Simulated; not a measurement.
# P8W4, PBEsol: a self-consistent calculation at fixed positions

Program: an electronic-structure code (development build), plane waves with its own PAW datasets. The cell is a slab in vacuum. It was generated, and needn't be a real material.

## Input

Lengths are in Å, energies in eV and positions fractional. Keys for the starting density, mixing and convergence are left out.

```yaml
crystal:
  lattice:
    - [3.224955, 0.0, 0.0]
    - [-1.568338, -4.404664, 0.0]
    - [0.0, 0.0, 24.923276]
  atoms:
    - { symbol: P, position: [0.203585, 0.207118, 0.032019] }
    - { symbol: P, position: [0.611193, 0.074944, 0.307319] }
    - { symbol: P, position: [0.954983, 0.763599, 0.047902] }
    - { symbol: P, position: [0.360522, 0.560548, 0.325301] }
    - { symbol: P, position: [0.965273, 0.673307, 0.215786] }
    - { symbol: P, position: [0.329203, 0.538901, 0.478132] }
    - { symbol: P, position: [0.696907, 0.144652, 0.157405] }
    - { symbol: P, position: [0.102968, 0.989656, 0.426283] }
    - { symbol: W, position: [0.211323, 0.250641, 0.233962] }
    - { symbol: W, position: [0.711126, 0.124985, 0.510657] }
    - { symbol: W, position: [0.353244, 0.540537, 0.119595] }
    - { symbol: W, position: [0.791222, 0.435785, 0.397254] }
kpoints:
  mp_grid: { grid: [6, 4, 1], shift: [0.5, 0.0, 0.0] }
magnetization:
  spin_polarized: false
scf:
  occupations: { method: fermi_dirac, width: 0.1199 }
  lower_state_search: "off"
hamiltonian:
  pseudopotentials: { kind: paw }
  xc: pbesol
basis:
  ecutwfc: 420
```

## Result

- Free energy: -46944.3239 eV per cell, -3912.0270 eV per atom (its zero depends on the PAW datasets)
- Energy extrapolated to zero smearing: -46944.1353 eV per cell
- Valence electrons: 96
- k-points at the start of the run: 12
- Spin: not polarised

Electrons near each atom are the smooth valence density's integral over a sphere (radii in Å: P 1.39, W 1.40). The spheres may overlap, only waves up to 11 Å⁻¹ are summed, and the values aren't ionic charges.

| Atom | Electrons |
|---|---|
| P 1 | 4.56 |
| P 2 | 4.63 |
| P 3 | 4.73 |
| P 4 | 4.77 |
| P 5 | 4.64 |
| P 6 | 4.73 |
| P 7 | 4.75 |
| P 8 | 4.62 |
| W 9 | 12.65 |
| W 10 | 12.20 |
| W 11 | 12.32 |
| W 12 | 12.55 |

Long-wave Fourier components of the smooth valence density, as its integral over the cell times exp(-iG·r), in electrons:

| h k l | d, Å | Re | Im |
|---|---|---|---|
| 0 0 1 | 24.923 | -13.3 | -53.9 |
| 0 0 2 | 12.462 | 7.93 | -3.75 |
| 0 0 3 | 8.308 | -17.0 | -13.6 |
| 0 0 4 | 6.231 | 6.07 | 3.85 |
| 0 0 5 | 4.985 | -3.32 | -4.86 |
| 0 1 0 | 4.405 | -10.5 | -17.6 |
| 0 1 1 | 4.337 | -13.8 | 20.6 |
| 0 1 -1 | 4.337 | 4.95 | -1.94 |
| 0 0 6 | 4.154 | -2.32 | -7.12 |
| 0 1 2 | 4.153 | 6.29 | 0.78 |
| 0 1 -2 | 4.153 | 1.35 | 1.95 |
| 0 1 3 | 3.892 | 5.33 | 19.3 |
| 0 1 -3 | 3.892 | -10.2 | -7.52 |
| 0 1 4 | 3.597 | 21.9 | -15.4 |

This state isn't known to be the ground state.
